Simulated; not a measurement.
# CdHg, PBE: a self-consistent calculation at fixed positions

Program: an electronic-structure code (development build), plane waves with its own PAW datasets. The cell is a known structure type with other elements put in, then strained and with its atoms displaced. It was generated, and needn't be a real material.

## Input

Lengths are in Å, energies in eV and positions fractional. Keys for the starting density, mixing and convergence are left out.

```yaml
crystal:
  lattice:
    - [-0.000148, 2.946613, 2.939337]
    - [2.946164, -0.00336, 2.942549]
    - [2.94151, 2.945171, 0.001294]
  atoms:
    - { symbol: Cd, position: [0.978302, 0.245887, 0.85895] }
    - { symbol: Hg, position: [0.503755, 0.545068, 0.403084] }
kpoints:
  mp_grid: { grid: [5, 5, 5], shift: [0.5, 0.5, 0.5] }
magnetization:
  spin_polarized: false
scf:
  occupations: { method: fermi_dirac }
  lower_state_search: "off"
hamiltonian:
  pseudopotentials: { kind: paw }
  xc: pbe
basis:
  ecutwfc: 420
```

## Result

- Free energy: -22067.0186 eV per cell, -11033.5093 eV per atom (its zero depends on the PAW datasets)
- Energy extrapolated to zero smearing: -22067.0084 eV per cell
- Valence electrons: 40
- k-points at the start of the run: 63
- Spin: not polarised

Electrons near each atom are the smooth valence density's integral over a sphere (radii in Å: Cd 1.40, Hg 1.40). The spheres may overlap, only waves up to 11 Å⁻¹ are summed, and the values aren't ionic charges.

| Atom | Electrons |
|---|---|
| Cd 1 | 18.89 |
| Hg 2 | 18.72 |

Long-wave Fourier components of the smooth valence density, as its integral over the cell times exp(-iG·r), in electrons:

| h k l | d, Å | Re | Im |
|---|---|---|---|
| 0 1 0 | 3.404 | -12.8 | -10.7 |
| 1 0 0 | 3.399 | 0.65 | 2.29 |
| 1 1 1 | 3.398 | -0.54 | -11.3 |
| 0 0 1 | 3.397 | -2.08 | 3.39 |
| 1 0 1 | 2.948 | 17.2 | 18.1 |
| 0 1 1 | 2.944 | 22.1 | -4.18 |
| 1 1 0 | 2.940 | 13.8 | -16.7 |
| 1 -1 0 | 2.085 | 6.90 | 11.8 |
| 0 1 -1 | 2.082 | -2.18 | -12.7 |
| 1 2 1 | 2.082 | 3.60 | -8.34 |
| 1 1 2 | 2.081 | 14.1 | 9.97 |
| 2 1 1 | 2.081 | 16.9 | -1.38 |
| 1 0 -1 | 2.079 | 13.7 | -11.4 |
| 1 -1 1 | 1.778 | -10.7 | -0.53 |

This state isn't known to be the ground state.
